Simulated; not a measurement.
# S4Li2Ti2Cu4Cl4, PBE: a self-consistent calculation at fixed positions

Program: an electronic-structure code (development build), plane waves with its own PAW datasets. The cell is a stack of two films. It was generated, and needn't be a real material.

## Input

Lengths are in Å, energies in eV and positions fractional. Keys for the starting density, mixing and convergence are left out.

```yaml
crystal:
  lattice:
    - [3.475571, -0.017775, -0.002984]
    - [0.822366, -3.310756, -0.009215]
    - [-0.020232, 0.061624, 23.712769]
  atoms:
    - { symbol: S, position: [0.540392, 0.029099, 0.235906] }
    - { symbol: S, position: [0.839037, 0.35393, 0.026379] }
    - { symbol: S, position: [0.519715, 0.999782, 0.344139] }
    - { symbol: S, position: [0.844004, 0.365393, 0.131085] }
    - { symbol: Li, position: [0.183336, 0.718307, 0.185231] }
    - { symbol: Li, position: [0.197742, 0.689829, 0.391115] }
    - { symbol: Ti, position: [0.200823, 0.676143, 0.291292] }
    - { symbol: Ti, position: [0.191185, 0.663838, 0.07983] }
    - { symbol: Cu, position: [0.880333, 0.74564, 0.543304] }
    - { symbol: Cu, position: [0.412506, 0.258728, 0.68081] }
    - { symbol: Cu, position: [0.875456, 0.754667, 0.819775] }
    - { symbol: Cu, position: [0.373239, 0.224043, 0.953198] }
    - { symbol: Cl, position: [0.87959, 0.24281, 0.471933] }
    - { symbol: Cl, position: [0.356727, 0.744715, 0.607354] }
    - { symbol: Cl, position: [0.88333, 0.204116, 0.751197] }
    - { symbol: Cl, position: [0.396178, 0.724495, 0.884723] }
kpoints:
  mp_grid: { grid: [5, 5, 1], shift: [0.5, 0.0, 0.0] }
magnetization:
  spin_polarized: false
scf:
  occupations: { method: fermi_dirac }
  lower_state_search: "off"
hamiltonian:
  pseudopotentials: { kind: paw }
  xc: pbe
basis:
  ecutwfc: 420
```

## Result

- Free energy: -39844.1290 eV per cell, -2490.2581 eV per atom (its zero depends on the PAW datasets)
- Energy extrapolated to zero smearing: -39844.0183 eV per cell
- Valence electrons: 158
- k-points at the start of the run: 13
- Spin: not polarised

Electrons near each atom are the smooth valence density's integral over a sphere (radii in Å: S 1.32, Li 1.40, Ti 1.40, Cu 1.40, Cl 1.28). The spheres may overlap, only waves up to 11 Å⁻¹ are summed, and the values aren't ionic charges.

| Atom | Electrons |
|---|---|
| S 1 | 5.53 |
| S 2 | 5.57 |
| S 3 | 5.66 |
| S 4 | 5.63 |
| Li 5 | 3.44 |
| Li 6 | 3.17 |
| Ti 7 | 11.31 |
| Ti 8 | 11.34 |
| Cu 9 | 18.46 |
| Cu 10 | 18.33 |
| Cu 11 | 18.55 |
| Cu 12 | 18.37 |
| Cl 13 | 6.24 |
| Cl 14 | 6.32 |
| Cl 15 | 6.32 |
| Cl 16 | 6.34 |

Long-wave Fourier components of the smooth valence density, as its integral over the cell times exp(-iG·r), in electrons:

| h k l | d, Å | Re | Im |
|---|---|---|---|
| 0 0 1 | 23.712 | 6.28 | 21.5 |
| 0 0 2 | 11.856 | 1.39 | -3.24 |
| 0 0 3 | 7.904 | 4.01 | 12.9 |
| 0 0 4 | 5.928 | 6.75 | -15.3 |
| 0 0 5 | 4.742 | -15.6 | 5.65 |
| 0 0 6 | 3.952 | 11.7 | 4.65 |
| 0 0 7 | 3.388 | -2.94 | 43.1 |
| 1 0 0 | 3.369 | 2.46 | -10.1 |
| 1 0 -1 | 3.336 | 3.10 | -10.1 |
| 1 0 1 | 3.335 | -19.1 | -18.1 |
| 0 1 0 | 3.307 | -4.20 | 12.5 |
| 0 1 -1 | 3.277 | -12.9 | -16.0 |
| 0 1 1 | 3.272 | 4.46 | -9.69 |
| 1 0 -2 | 3.241 | 8.76 | 0.79 |

This state isn't known to be the ground state.
